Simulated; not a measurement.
# La2Co2AlC, PBE: a self-consistent calculation at fixed positions

Program: an electronic-structure code (development build), plane waves with its own PAW datasets. The cell is strained, with displaced atoms. It was generated, and needn't be a real material.

## Input

Lengths are in Å, energies in eV and positions fractional. Keys for the starting density, mixing and convergence are left out.

```yaml
crystal:
  lattice:
    - [-2.143354, 3.092358, 4.5675]
    - [4.233115, 0.029582, -0.044568]
    - [2.186595, 3.132554, -4.574641]
  atoms:
    - { symbol: La, position: [0.195585, 0.707583, 0.815046] }
    - { symbol: La, position: [0.760458, 0.30318, 0.158323] }
    - { symbol: Co, position: [0.29583, 0.010169, 0.269034] }
    - { symbol: Co, position: [0.750663, 0.966535, 0.66977] }
    - { symbol: Al, position: [0.512997, 0.476392, 0.519661] }
    - { symbol: C, position: [0.01038, 0.943057, 0.010339] }
kpoints:
  mp_grid: { grid: [4, 5, 4], shift: [0.0, 0.0, 0.5] }
magnetization:
  spin_polarized: false
scf:
  occupations: { method: fermi_dirac }
  lower_state_search: "off"
hamiltonian:
  pseudopotentials: { kind: paw }
  xc: pbe
basis:
  ecutwfc: 420
```

## Result

- Free energy: -23542.1467 eV per cell, -3923.6911 eV per atom (its zero depends on the PAW datasets)
- Energy extrapolated to zero smearing: -23542.0623 eV per cell
- Valence electrons: 63
- k-points at the start of the run: 40
- Spin: not polarised

Electrons near each atom are the smooth valence density's integral over a sphere (radii in Å: La 1.40, Co 1.39, Al 1.40, C 1.06). The spheres may overlap, only waves up to 11 Å⁻¹ are summed, and the values aren't ionic charges.

| Atom | Electrons |
|---|---|
| La 1 | 8.25 |
| La 2 | 8.27 |
| Co 3 | 17.18 |
| Co 4 | 16.98 |
| Al 5 | 2.23 |
| C 6 | 3.92 |

Long-wave Fourier components of the smooth valence density, as its integral over the cell times exp(-iG·r), in electrons:

| h k l | d, Å | Re | Im |
|---|---|---|---|
| 0 0 1 | 5.142 | -0.56 | -1.19 |
| 1 0 0 | 5.132 | 0.34 | 0.98 |
| 1 0 -1 | 4.548 | 22.0 | -10.3 |
| 1 -1 -1 | 3.869 | 21.8 | -12.2 |
| 0 1 0 | 3.806 | 26.0 | 2.99 |
| 0 1 1 | 3.523 | -18.0 | -2.81 |
| 1 -1 0 | 3.477 | -6.60 | -3.04 |
| 1 0 1 | 3.112 | -12.1 | 0.24 |
| 1 -1 -2 | 2.811 | -4.63 | 7.41 |
| 2 -1 -1 | 2.784 | 11.3 | -1.82 |
| 1 1 0 | 2.760 | 1.72 | 1.78 |
| 0 1 -1 | 2.741 | 2.88 | 0.89 |
| 1 0 -2 | 2.728 | -13.9 | 5.88 |
| 2 0 -1 | 2.724 | -2.82 | -1.41 |

This state isn't known to be the ground state.
